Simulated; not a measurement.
# As8Sr6, r2SCAN: a self-consistent calculation at fixed positions

Program: an electronic-structure code (development build), plane waves with its own PAW datasets. The cell matches entry 7221205 of the Crystallography Open Database, at 1.040 times its volume per atom.

## Input

Lengths are in Å, energies in eV and positions fractional. Keys for the starting density, mixing and convergence are left out.

```yaml
crystal:
  lattice:
    - [0.0, 9.0619741, 3.02403496]
    - [7.51703161, 0.0, 3.02403496]
    - [7.51703161, 9.0619741, 0.0]
  atoms:
    - { symbol: As, position: [0.6664, 0.8438, 0.3278] }
    - { symbol: As, position: [0.8438, 0.6664, 0.162] }
    - { symbol: As, position: [0.088, 0.9222, 0.4062] }
    - { symbol: As, position: [0.9222, 0.088, 0.5836] }
    - { symbol: As, position: [0.5666, 0.3978, 0.2744] }
    - { symbol: As, position: [0.3978, 0.5666, 0.7612] }
    - { symbol: As, position: [0.4888, 0.9756, 0.8522] }
    - { symbol: As, position: [0.9756, 0.4888, 0.6834] }
    - { symbol: Sr, position: [0.25, 0.25, 0.75] }
    - { symbol: Sr, position: [0.5, 0.5, 0.0] }
    - { symbol: Sr, position: [0.8028, 0.1418, 0.3622] }
    - { symbol: Sr, position: [0.1418, 0.8028, 0.6932] }
    - { symbol: Sr, position: [0.5568, 0.8878, 0.1082] }
    - { symbol: Sr, position: [0.8878, 0.5568, 0.4472] }
kpoints:
  mp_grid: { grid: [4, 4, 4], shift: [0.5, 0.0, 0.5] }
magnetization:
  spin_polarized: false
scf:
  occupations: { method: fermi_dirac }
  lower_state_search: "off"
hamiltonian:
  pseudopotentials: { kind: paw }
  xc: r2scan
basis:
  ecutwfc: 500
```

## Result

- Free energy: -60263.4373 eV per cell, -4304.5312 eV per atom (its zero depends on the PAW datasets)
- Energy extrapolated to zero smearing: -60263.4347 eV per cell
- Valence electrons: 180
- k-points at the start of the run: 15
- Spin: not polarised

Electrons near each atom are the smooth valence density's integral over a sphere (radii in Å: As 1.40, Sr 1.40). The spheres may overlap, only waves up to 11 Å⁻¹ are summed, and the values aren't ionic charges.

| Atom | Electrons |
|---|---|
| As 1 | 14.09 |
| As 2 | 14.09 |
| As 3 | 14.09 |
| As 4 | 14.09 |
| As 5 | 14.10 |
| As 6 | 14.10 |
| As 7 | 14.10 |
| As 8 | 14.10 |
| Sr 9 | 8.01 |
| Sr 10 | 8.01 |
| Sr 11 | 8.01 |
| Sr 12 | 8.01 |
| Sr 13 | 8.01 |
| Sr 14 | 8.01 |

Long-wave Fourier components of the smooth valence density, as its integral over the cell times exp(-iG·r), in electrons:

| h k l | d, Å | Re | Im |
|---|---|---|---|
| 1 1 2 | 5.786 | 11.2 | 0.00 |
| 1 -1 0 | 5.786 | 11.2 | 0.00 |
| 1 1 1 | 5.360 | -21.2 | -1.05 |
| 0 1 0 | 5.360 | -1.05 | 21.2 |
| 0 0 1 | 5.360 | -21.2 | 1.05 |
| 1 0 0 | 5.360 | -1.05 | 21.2 |
| 2 0 2 | 4.531 | 29.2 | 0.00 |
| 1 -1 1 | 4.111 | -23.2 | -21.3 |
| 1 0 2 | 4.111 | 21.3 | -23.2 |
| 2 0 1 | 4.111 | -23.2 | 21.3 |
| 2 1 2 | 4.111 | 21.3 | 23.2 |
| 2 1 3 | 3.881 | -34.0 | 0.00 |
| 2 -1 1 | 3.881 | 34.0 | 0.00 |
| 0 2 1 | 3.774 | 17.1 | 20.6 |

This state isn't known to be the ground state.
